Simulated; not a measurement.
# Ba2Ti2O6, PBE +U: a self-consistent calculation at fixed positions

Program: an electronic-structure code (development build), plane waves with its own PAW datasets. The cell matches entry 9014756 of the Crystallography Open Database, at 0.993 times its volume per atom.

## Input

Lengths are in Å, energies in eV and positions fractional. Keys for the starting density, mixing and convergence are left out.

```yaml
crystal:
  lattice:
    - [3.9951126, 0.0, 0.0]
    - [0.01031679, 3.99510262, 0.0]
    - [0.02063358, 0.02059367, 7.99016532]
  atoms:
    - { symbol: Ba, position: [0.0, 0.0, 0.0] }
    - { symbol: Ba, position: [0.0, 0.0, 0.5] }
    - { symbol: Ti, position: [0.486, 0.486, 0.243] }
    - { symbol: Ti, position: [0.486, 0.486, 0.743] }
    - { symbol: O, position: [0.5084, 0.5084, 0.00925] }
    - { symbol: O, position: [0.5084, 0.5084, 0.50925] }
    - { symbol: O, position: [0.0185, 0.5084, 0.2542] }
    - { symbol: O, position: [0.0185, 0.5084, 0.7542] }
    - { symbol: O, position: [0.5084, 0.0185, 0.2542] }
    - { symbol: O, position: [0.5084, 0.0185, 0.7542] }
kpoints:
  mp_grid: { grid: [5, 5, 3], shift: [0.0, 0.0, 0.5] }
magnetization:
  spin_polarized: true
scf:
  occupations: { method: fermi_dirac }
hamiltonian:
  pseudopotentials: { kind: paw }
  xc: pbe
  hubbard:
    projectors: all-electron-ortho-atomic
    sites: [{ species: Ti, l: d, u: 7.13, j: 1.0 }]
basis:
  ecutwfc: 420
```

## Result

- Free energy: -20308.5328 eV per cell, -2030.8533 eV per atom (its zero depends on the PAW datasets)
- Energy extrapolated to zero smearing: -20308.5328 eV per cell
- Valence electrons: 80
- k-points at the start of the run: 24
- Spin: collinear, with every site's spin moment under 0.01 μB

Electrons near each atom are the smooth valence density's integral over a sphere (radii in Å: Ba 1.40, Ti 1.40, O 0.95). The spheres may overlap, only waves up to 11 Å⁻¹ are summed, and the values aren't ionic charges.

| Atom | Electrons |
|---|---|
| Ba 1 | 7.46 |
| Ba 2 | 7.46 |
| Ti 3 | 11.83 |
| Ti 4 | 11.83 |
| O 5 | 5.76 |
| O 6 | 5.76 |
| O 7 | 5.76 |
| O 8 | 5.76 |
| O 9 | 5.76 |
| O 10 | 5.76 |

Long-wave Fourier components of the smooth valence density, as its integral over the cell times exp(-iG·r), in electrons:

| h k l | d, Å | Re | Im |
|---|---|---|---|
| 1 0 0 | 3.995 | -16.9 | -1.65 |
| 0 1 0 | 3.995 | -16.9 | -1.65 |
| 0 0 2 | 3.995 | -16.9 | -1.65 |
| 1 1 0 | 2.829 | 10.9 | 4.49 |
| 0 1 2 | 2.829 | 10.9 | 4.49 |
| 1 0 2 | 2.829 | 10.9 | 4.49 |
| 1 -1 0 | 2.821 | 10.8 | 0.00 |
| 0 1 -2 | 2.821 | 10.8 | 0.00 |
| 1 0 -2 | 2.821 | 10.8 | 0.00 |
| 1 1 2 | 2.312 | 14.2 | -7.90 |
| 1 -1 2 | 2.305 | 14.2 | -2.64 |
| 1 -1 -2 | 2.305 | 14.2 | 2.64 |
| 1 1 -2 | 2.305 | 14.2 | -2.64 |
| 2 0 0 | 1.998 | 29.2 | -1.09 |

This state isn't known to be the ground state.
